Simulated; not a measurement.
# I16Pd8, r2SCAN: a self-consistent calculation at fixed positions

Program: an electronic-structure code (development build), plane waves with its own PAW datasets. The cell is disordered. It was generated, and needn't be a real material.

## Input

Lengths are in Å, energies in eV and positions fractional. Keys for the starting density, mixing and convergence are left out.

```yaml
crystal:
  lattice:
    - [9.043723, -0.299411, -0.02811]
    - [-0.562261, 8.701287, 0.867968]
    - [-0.69023, -0.447967, 10.024646]
  atoms:
    - { symbol: I, position: [0.282315, 0.11215, 0.96797] }
    - { symbol: I, position: [0.851303, 0.083143, 0.701635] }
    - { symbol: I, position: [0.546113, 0.587558, 0.866667] }
    - { symbol: I, position: [0.881482, 0.75265, 0.868668] }
    - { symbol: I, position: [0.966552, 0.676727, 0.532794] }
    - { symbol: I, position: [0.51028, 0.216578, 0.222187] }
    - { symbol: I, position: [0.73696, 0.436061, 0.667635] }
    - { symbol: I, position: [0.167856, 0.911033, 0.718982] }
    - { symbol: I, position: [0.615193, 0.205571, 0.891121] }
    - { symbol: I, position: [0.512903, 0.887502, 0.663491] }
    - { symbol: I, position: [0.290551, 0.569647, 0.630767] }
    - { symbol: I, position: [0.609118, 0.878597, 0.041894] }
    - { symbol: I, position: [0.934129, 0.069824, 0.024124] }
    - { symbol: I, position: [0.603381, 0.888424, 0.359039] }
    - { symbol: I, position: [0.299035, 0.456581, 0.06342] }
    - { symbol: I, position: [0.894663, 0.745945, 0.200549] }
    - { symbol: Pd, position: [0.181191, 0.580111, 0.32051] }
    - { symbol: Pd, position: [0.817358, 0.340242, 0.385027] }
    - { symbol: Pd, position: [0.852461, 0.413623, 0.072461] }
    - { symbol: Pd, position: [0.371152, 0.217087, 0.619644] }
    - { symbol: Pd, position: [0.952089, 0.017509, 0.407977] }
    - { symbol: Pd, position: [0.521237, 0.515079, 0.406724] }
    - { symbol: Pd, position: [0.055605, 0.375565, 0.820773] }
    - { symbol: Pd, position: [0.240687, 0.947126, 0.259056] }
kpoints:
  mp_grid: { grid: [2, 2, 2], shift: [0.0, 0.0, 0.0] }
magnetization:
  spin_polarized: false
scf:
  occupations: { method: fermi_dirac }
  lower_state_search: "off"
hamiltonian:
  pseudopotentials: { kind: paw }
  xc: r2scan
basis:
  ecutwfc: 500
```

## Result

- Free energy: -176314.6984 eV per cell, -7346.4458 eV per atom (its zero depends on the PAW datasets)
- Energy extrapolated to zero smearing: -176314.1947 eV per cell
- Valence electrons: 416
- k-points at the start of the run: 8
- Spin: not polarised

Electrons near each atom are the smooth valence density's integral over a sphere (radii in Å: I 1.40, Pd 1.40). The spheres may overlap, only waves up to 11 Å⁻¹ are summed, and the values aren't ionic charges.

| Atom | Electrons |
|---|---|
| I 1 | 14.97 |
| I 2 | 15.00 |
| I 3 | 14.99 |
| I 4 | 15.03 |
| I 5 | 14.97 |
| I 6 | 14.98 |
| I 7 | 14.97 |
| I 8 | 14.97 |
| I 9 | 14.99 |
| I 10 | 15.00 |
| I 11 | 14.98 |
| I 12 | 15.01 |
| I 13 | 15.00 |
| I 14 | 14.95 |
| I 15 | 14.98 |
| I 16 | 14.97 |
| Pd 17 | 16.87 |
| Pd 18 | 16.87 |
| Pd 19 | 16.87 |
| Pd 20 | 16.87 |
| Pd 21 | 16.88 |
| Pd 22 | 16.87 |
| Pd 23 | 16.88 |
| Pd 24 | 16.87 |

Long-wave Fourier components of the smooth valence density, as the integral over the cell of the density times exp(-iG·r), in electrons:

| h k l | d, Å | Re | Im |
|---|---|---|---|
| 0 0 1 | 10.020 | 2.95 | 11.1 |
| 1 0 0 | 8.987 | 3.59 | 21.7 |
| 0 1 0 | 8.709 | 0.74 | -3.74 |
| 1 0 -1 | 6.917 | 0.79 | 10.2 |
| 0 1 1 | 6.751 | 23.1 | -24.8 |
| 1 -1 0 | 6.569 | 1.26 | -12.0 |
| 1 0 1 | 6.484 | 2.29 | 6.15 |
| 0 1 -1 | 6.409 | 0.60 | -19.5 |
| 1 1 0 | 5.981 | 8.34 | 15.5 |
| 1 -1 -1 | 5.727 | 21.3 | -1.19 |
| 1 -1 1 | 5.287 | 6.56 | 12.8 |
| 1 1 -1 | 5.152 | -46.1 | -6.20 |
| 1 1 1 | 5.119 | -15.6 | -8.06 |
| 0 0 2 | 5.010 | -15.2 | 11.0 |

This state isn't known to be the ground state.
